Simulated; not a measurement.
# Cu4S2F10, RPBE: a self-consistent calculation at fixed positions

Program: an electronic-structure code (development build), plane waves with its own PAW datasets. The cell is a known structure type with other elements put in, then strained and with its atoms displaced. It was generated, and needn't be a real material.

## Input

Lengths are in Å, energies in eV and positions fractional. Keys for the starting density, mixing and convergence are left out.

```yaml
crystal:
  lattice:
    - [5.122081, 3.331275, 0.009124]
    - [5.219949, -3.476397, -0.045406]
    - [-0.58675, -3.450261, -6.872411]
  atoms:
    - { symbol: Cu, position: [0.486267, 0.012952, 0.990469] }
    - { symbol: Cu, position: [0.996788, 0.493538, 0.986387] }
    - { symbol: Cu, position: [0.860745, 0.087857, 0.788648] }
    - { symbol: Cu, position: [0.131346, 0.943623, 0.209298] }
    - { symbol: S, position: [0.288687, 0.608681, 0.662991] }
    - { symbol: S, position: [0.713792, 0.394872, 0.301317] }
    - { symbol: F, position: [0.487959, 0.71552, 0.780689] }
    - { symbol: F, position: [0.514942, 0.281597, 0.22741] }
    - { symbol: F, position: [0.841436, 0.291384, 0.530648] }
    - { symbol: F, position: [0.14285, 0.704599, 0.452621] }
    - { symbol: F, position: [0.135919, 0.148917, 0.98111] }
    - { symbol: F, position: [0.864349, 0.879232, 0.02528] }
    - { symbol: F, position: [0.423774, 0.314717, 0.744602] }
    - { symbol: F, position: [0.956675, 0.326337, 0.259545] }
    - { symbol: F, position: [0.574058, 0.687537, 0.257473] }
    - { symbol: F, position: [0.049322, 0.665111, 0.750845] }
kpoints:
  mp_grid: { grid: [4, 4, 3], shift: [0.5, 0.0, 0.0] }
magnetization:
  spin_polarized: false
scf:
  occupations: { method: fermi_dirac }
  lower_state_search: "off"
hamiltonian:
  pseudopotentials: { kind: paw }
  xc: rpbe
basis:
  ecutwfc: 420
```

## Result

- Free energy: -36413.2045 eV per cell, -2275.8253 eV per atom (its zero depends on the PAW datasets)
- Energy extrapolated to zero smearing: -36413.1156 eV per cell
- Valence electrons: 158
- k-points at the start of the run: 24
- Spin: not polarised

Electrons near each atom are the smooth valence density's integral over a sphere (radii in Å: Cu 1.40, S 1.32, F 0.96). The spheres may overlap, only waves up to 11 Å⁻¹ are summed, and the values aren't ionic charges.

| Atom | Electrons |
|---|---|
| Cu 1 | 18.44 |
| Cu 2 | 18.27 |
| Cu 3 | 18.37 |
| Cu 4 | 18.47 |
| S 5 | 8.32 |
| S 6 | 8.54 |
| F 7 | 6.75 |
| F 8 | 6.78 |
| F 9 | 6.85 |
| F 10 | 6.97 |
| F 11 | 6.75 |
| F 12 | 6.71 |
| F 13 | 6.84 |
| F 14 | 6.88 |
| F 15 | 6.82 |
| F 16 | 6.75 |

Long-wave Fourier components of the smooth valence density, as its integral over the cell times exp(-iG·r), in electrons:

| h k l | d, Å | Re | Im |
|---|---|---|---|
| 0 0 1 | 6.847 | 42.2 | 1.38 |
| 0 1 0 | 5.377 | 15.4 | -5.87 |
| 1 0 -1 | 5.300 | 13.9 | -0.29 |
| 0 1 1 | 5.239 | 24.2 | -5.39 |
| 1 1 0 | 5.149 | 10.2 | -2.96 |
| 1 0 0 | 5.076 | 24.4 | -0.34 |
| 1 1 -1 | 4.304 | -11.4 | -0.11 |
| 1 1 1 | 3.949 | -58.9 | -4.08 |
| 1 0 -2 | 3.651 | 15.4 | -2.94 |
| 0 1 -1 | 3.642 | 16.6 | -0.90 |
| 0 1 2 | 3.515 | -1.82 | -2.29 |
| 1 0 1 | 3.436 | -3.94 | -1.69 |
| 0 0 2 | 3.423 | -13.0 | 5.10 |
| 1 -1 -1 | 3.402 | 24.2 | 4.06 |

This state isn't known to be the ground state.
